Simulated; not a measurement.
# Fe2Au2S4Cs2, BLYP: a self-consistent calculation at fixed positions

Program: an electronic-structure code (development build), plane waves with its own PAW datasets. The cell is a known structure type with other elements put in, at an estimated volume. It was generated, and needn't be a real material.

## Input

Lengths are in Å, energies in eV and positions fractional. Keys for the starting density, mixing and convergence are left out.

```yaml
crystal:
  lattice:
    - [6.299078, 0.0, 0.0]
    - [3.149539, -6.724101, 0.0]
    - [0.0, 0.0, -5.776268]
  atoms:
    - { symbol: Fe, position: [0.75, 0.0, 0.5] }
    - { symbol: Fe, position: [0.25, 0.0, 0.5] }
    - { symbol: Au, position: [0.5, 0.0, 0.0] }
    - { symbol: Au, position: [0.0, 0.0, 0.0] }
    - { symbol: S, position: [0.6087, 0.7826, 0.7119] }
    - { symbol: S, position: [0.8913, 0.2174, 0.7119] }
    - { symbol: S, position: [0.3913, 0.2174, 0.2881] }
    - { symbol: S, position: [0.1087, 0.7826, 0.2881] }
    - { symbol: Cs, position: [0.25, 0.5, 0.7719] }
    - { symbol: Cs, position: [0.75, 0.5, 0.2281] }
kpoints:
  mp_grid: { grid: [3, 3, 3], shift: [0.0, 0.5, 0.0] }
magnetization:
  spin_polarized: false
scf:
  occupations: { method: fermi_dirac, width: 0.014 }
  lower_state_search: "off"
hamiltonian:
  pseudopotentials: { kind: paw }
  xc: blyp
basis:
  ecutwfc: 420
```

## Result

- Free energy: -50336.5203 eV per cell, -5033.6520 eV per atom (its zero depends on the PAW datasets)
- Energy extrapolated to zero smearing: -50336.5156 eV per cell
- Valence electrons: 112
- k-points at the start of the run: 8
- Spin: not polarised

Electrons near each atom are the smooth valence density's integral over a sphere (radii in Å: Fe 1.40, Au 1.40, S 1.32, Cs 1.40). The spheres may overlap, only waves up to 11 Å⁻¹ are summed, and the values aren't ionic charges.

| Atom | Electrons |
|---|---|
| Fe 1 | 15.33 |
| Fe 2 | 15.33 |
| Au 3 | 18.12 |
| Au 4 | 18.12 |
| S 5 | 5.48 |
| S 6 | 5.48 |
| S 7 | 5.48 |
| S 8 | 5.48 |
| Cs 9 | 6.71 |
| Cs 10 | 6.71 |

Long-wave Fourier components of the smooth valence density, as its integral over the cell times exp(-iG·r), in electrons:

| h k l | d, Å | Re | Im |
|---|---|---|---|
| 0 1 0 | 6.724 | 54.1 | 0.00 |
| 0 0 1 | 5.776 | 1.31 | 0.00 |
| 0 1 1 | 4.382 | 0.91 | 0.00 |
| 0 1 -1 | 4.382 | 0.91 | 0.00 |
| 1 0 1 | 4.059 | -0.10 | 0.00 |
| 1 0 -1 | 4.059 | 0.10 | 0.00 |
| 1 1 1 | 4.059 | 0.10 | 0.00 |
| 1 1 -1 | 4.059 | -0.10 | 0.00 |
| 0 2 0 | 3.362 | 45.6 | 0.00 |
| 2 1 0 | 3.150 | 18.7 | 0.00 |
| 1 2 1 | 3.087 | 15.7 | 0.00 |
| 1 2 -1 | 3.087 | -15.7 | 0.00 |
| 1 -1 1 | 3.087 | -15.7 | 0.00 |
| 1 -1 -1 | 3.087 | 15.7 | 0.00 |

This state isn't known to be the ground state.
